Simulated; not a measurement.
# Co4Sc4, PBEsol: a self-consistent calculation at fixed positions

Program: an electronic-structure code (development build), plane waves with its own PAW datasets. The cell is strained, with displaced atoms. It was generated, and needn't be a real material.

## Input

Lengths are in Å, energies in eV and positions fractional. Keys for the starting density, mixing and convergence are left out.

```yaml
crystal:
  lattice:
    - [6.274249, 0.244203, -0.04114]
    - [0.244203, 6.346413, -0.00794]
    - [-0.02057, -0.00397, 3.080678]
  atoms:
    - { symbol: Co, position: [0.999345, 0.000723, 0.99266] }
    - { symbol: Co, position: [0.999074, 0.497346, 0.99904] }
    - { symbol: Co, position: [0.501994, 0.989237, 0.005938] }
    - { symbol: Co, position: [0.499291, 0.502932, 0.992101] }
    - { symbol: Sc, position: [0.246933, 0.248172, 0.495162] }
    - { symbol: Sc, position: [0.248377, 0.757161, 0.496716] }
    - { symbol: Sc, position: [0.7552, 0.251055, 0.50103] }
    - { symbol: Sc, position: [0.750997, 0.756079, 0.492316] }
kpoints:
  mp_grid: { grid: [3, 3, 6], shift: [0.0, 0.0, 0.5] }
magnetization:
  spin_polarized: false
scf:
  occupations: { method: fermi_dirac }
  lower_state_search: "off"
hamiltonian:
  pseudopotentials: { kind: paw }
  xc: pbesol
basis:
  ecutwfc: 420
```

## Result

- Free energy: -28820.0395 eV per cell, -3602.5049 eV per atom (its zero depends on the PAW datasets)
- Energy extrapolated to zero smearing: -28819.9515 eV per cell
- Valence electrons: 112
- k-points at the start of the run: 27
- Spin: not polarised

Electrons near each atom are the smooth valence density's integral over a sphere (radii in Å: Co 1.39, Sc 1.40). The spheres may overlap, only waves up to 11 Å⁻¹ are summed, and the values aren't ionic charges.

| Atom | Electrons |
|---|---|
| Co 1 | 16.70 |
| Co 2 | 16.65 |
| Co 3 | 16.66 |
| Co 4 | 16.60 |
| Sc 5 | 9.77 |
| Sc 6 | 9.81 |
| Sc 7 | 9.79 |
| Sc 8 | 9.82 |

Long-wave Fourier components of the smooth valence density, as its integral over the cell times exp(-iG·r), in electrons:

| h k l | d, Å | Re | Im |
|---|---|---|---|
| 0 1 0 | 6.332 | 0.80 | 1.02 |
| 1 0 0 | 6.260 | 0.65 | 0.28 |
| 1 1 0 | 4.634 | 0.03 | -1.89 |
| 1 -1 0 | 4.289 | 0.05 | 1.89 |
| 0 2 0 | 3.166 | 25.3 | 2.65 |
| 2 0 0 | 3.130 | 25.4 | 0.17 |
| 0 0 1 | 3.080 | 25.2 | 0.22 |
| 1 2 0 | 2.917 | -0.47 | -0.70 |
| 2 1 0 | 2.896 | -0.33 | 0.31 |
| 1 0 -1 | 2.778 | -0.33 | -0.26 |
| 0 1 -1 | 2.772 | -0.82 | 1.38 |
| 0 1 1 | 2.768 | -0.24 | 0.20 |
| 1 0 1 | 2.750 | -0.43 | 0.70 |
| 1 -2 0 | 2.741 | -0.13 | 1.09 |

This state isn't known to be the ground state.
